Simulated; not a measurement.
# Re4Si2As4, a composed functional: a self-consistent calculation at fixed positions

Program: an electronic-structure code (development build), plane waves with its own PAW datasets. The cell is a known structure type with other elements put in, then strained and with its atoms displaced. It was generated, and needn't be a real material.

## Input

Lengths are in Å, energies in eV and positions fractional. Keys for the starting density, mixing and convergence are left out.

```yaml
crystal:
  lattice:
    - [-0.093165, 0.001584, 5.556388]
    - [5.585786, -2.850335, 2.683575]
    - [5.83739, 3.147362, -2.871112]
  atoms:
    - { symbol: Re, position: [0.36076, 0.992839, 0.704551] }
    - { symbol: Re, position: [0.650939, 0.963093, 0.322822] }
    - { symbol: Re, position: [0.128685, 0.746696, 0.014229] }
    - { symbol: Re, position: [0.830991, 0.307827, 0.965618] }
    - { symbol: Si, position: [0.252477, 0.496626, 0.500738] }
    - { symbol: Si, position: [0.769206, 0.527413, 0.505265] }
    - { symbol: As, position: [0.324126, 0.801014, 0.428155] }
    - { symbol: As, position: [0.718567, 0.178154, 0.587123] }
    - { symbol: As, position: [0.147215, 0.440651, 0.812411] }
    - { symbol: As, position: [0.826403, 0.580227, 0.236357] }
kpoints:
  mp_grid: { grid: [5, 4, 4], shift: [0.0, 0.0, 0.0] }
magnetization:
  spin_polarized: false
scf:
  occupations: { method: fermi_dirac }
  lower_state_search: "off"
hamiltonian:
  pseudopotentials: { kind: paw }
  xc: { exchange: r2scan, correlation: pbesol }
basis:
  ecutwfc: 500
```

## Result

- Free energy: -64317.2828 eV per cell, -6431.7283 eV per atom (its zero depends on the PAW datasets)
- Energy extrapolated to zero smearing: -64317.0841 eV per cell
- Valence electrons: 128
- k-points at the start of the run: 42
- Spin: not polarised

Electrons near each atom are the smooth valence density's integral over a sphere (radii in Å: Re 1.40, Si 1.40, As 1.40). The spheres may overlap, only waves up to 11 Å⁻¹ are summed, and the values aren't ionic charges.

| Atom | Electrons |
|---|---|
| Re 1 | 13.17 |
| Re 2 | 13.36 |
| Re 3 | 13.23 |
| Re 4 | 13.18 |
| Si 5 | 4.28 |
| Si 6 | 4.90 |
| As 7 | 14.59 |
| As 8 | 14.37 |
| As 9 | 14.47 |
| As 10 | 14.74 |

Long-wave Fourier components of the smooth valence density, as its integral over the cell times exp(-iG·r), in electrons:

| h k l | d, Å | Re | Im |
|---|---|---|---|
| 0 1 1 | 5.703 | 5.80 | -1.89 |
| 0 0 1 | 5.424 | -6.76 | 2.61 |
| 0 1 0 | 5.194 | 0.57 | 6.70 |
| 1 0 -1 | 5.060 | 6.00 | -5.33 |
| 1 1 0 | 4.930 | -3.17 | -3.95 |
| 1 0 0 | 4.077 | 4.75 | 4.24 |
| 1 1 -1 | 4.070 | 2.73 | -1.65 |
| 1 0 -2 | 3.411 | -5.15 | -3.87 |
| 1 1 1 | 3.335 | -4.54 | 5.15 |
| 1 -1 -1 | 3.299 | 12.9 | 0.55 |
| 0 1 2 | 3.289 | -7.39 | -6.66 |
| 1 2 0 | 3.223 | 12.8 | -1.09 |
| 1 -1 -2 | 3.187 | 3.03 | 4.26 |
| 0 2 1 | 3.137 | -13.5 | 9.56 |

This state isn't known to be the ground state.
